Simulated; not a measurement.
# GdLi5Sn4, r2SCAN: a self-consistent calculation at fixed positions

Program: an electronic-structure code (development build), plane waves with its own PAW datasets. The cell is a known structure type with other elements put in, at an estimated volume. It was generated, and needn't be a real material.

## Input

Lengths are in Å, energies in eV and positions fractional. Keys for the starting density, mixing and convergence are left out.

```yaml
crystal:
  lattice:
    - [4.79053159, 0.0, 0.0]
    - [-2.39526529, 4.14872175, 0.0]
    - [-2.39526529, 1.38290759, 10.75411185]
  atoms:
    - { symbol: Gd, position: [0.499, 0.501, 0.497] }
    - { symbol: Li, position: [0.591, 0.409, 0.773] }
    - { symbol: Li, position: [0.939, 0.061, 0.817] }
    - { symbol: Sn, position: [0.7673, 0.2327, 0.3019] }
    - { symbol: Sn, position: [0.6785, 0.3215, 0.0355] }
    - { symbol: Li, position: [0.855, 0.145, 0.565] }
    - { symbol: Sn, position: [0.2213, 0.7787, 0.6639] }
    - { symbol: Li, position: [0.06, 0.94, 0.18] }
    - { symbol: Sn, position: [0.3137, 0.6863, 0.9411] }
    - { symbol: Li, position: [0.138, 0.862, 0.414] }
kpoints:
  mp_grid: { grid: [5, 5, 2], shift: [0.5, 0.5, 0.5] }
magnetization:
  spin_polarized: true
scf:
  occupations: { method: cold, width: 0.0566 }
hamiltonian:
  pseudopotentials: { kind: paw }
  xc: r2scan
basis:
  ecutwfc: 500
```

## Result

- Free energy: -34528.9328 eV per cell, -3452.8933 eV per atom (its zero depends on the PAW datasets)
- Energy extrapolated to zero smearing: -34528.9315 eV per cell
- Valence electrons: 89
- k-points at the start of the run: 15
- Spin: collinear
- Total spin moment of the cell: about 7.5 μB

Electrons near each atom are the smooth valence density's integral over a sphere (radii in Å: Gd 1.40, Li 1.40, Sn 1.40). The spheres may overlap, only waves up to 11 Å⁻¹ are summed, and the values aren't ionic charges. The spin moments are the program's own, from other spheres that don't overlap.

| Atom | Electrons | Spin moment, μB |
|---|---|---|
| Gd 1 | 15.72 | 7.22 |
| Li 2 | 2.70 | 0.03 |
| Li 3 | 2.52 | -0.01 |
| Sn 4 | 12.28 | -0.06 |
| Sn 5 | 12.30 | 0.00 |
| Li 6 | 2.87 | 0.05 |
| Sn 7 | 12.36 | -0.05 |
| Li 8 | 2.48 | -0.01 |
| Sn 9 | 12.28 | 0.00 |
| Li 10 | 2.90 | 0.03 |

Long-wave Fourier components of the smooth valence density, as its integral over the cell times exp(-iG·r), in electrons:

| h k l | d, Å | Re | Im |
|---|---|---|---|
| 0 0 1 | 10.754 | -5.12 | 2.79 |
| 0 0 2 | 5.377 | 16.2 | 1.18 |
| 0 1 0 | 4.115 | -13.5 | -1.02 |
| 1 -1 -1 | 4.115 | -13.5 | -1.03 |
| 1 0 0 | 4.115 | -13.5 | 1.02 |
| 0 1 1 | 4.018 | -16.8 | -3.86 |
| 1 -1 0 | 4.018 | -16.9 | -3.86 |
| 1 0 -1 | 4.018 | -16.8 | 3.86 |
| 0 1 -1 | 3.689 | 20.6 | -0.48 |
| 1 0 1 | 3.689 | 20.6 | 0.48 |
| 1 -1 -2 | 3.689 | 20.6 | -0.48 |
| 0 0 3 | 3.585 | 11.9 | 5.71 |
| 0 1 2 | 3.490 | -15.5 | 0.34 |
| 1 0 -2 | 3.490 | -15.5 | -0.34 |

This state isn't known to be the ground state.
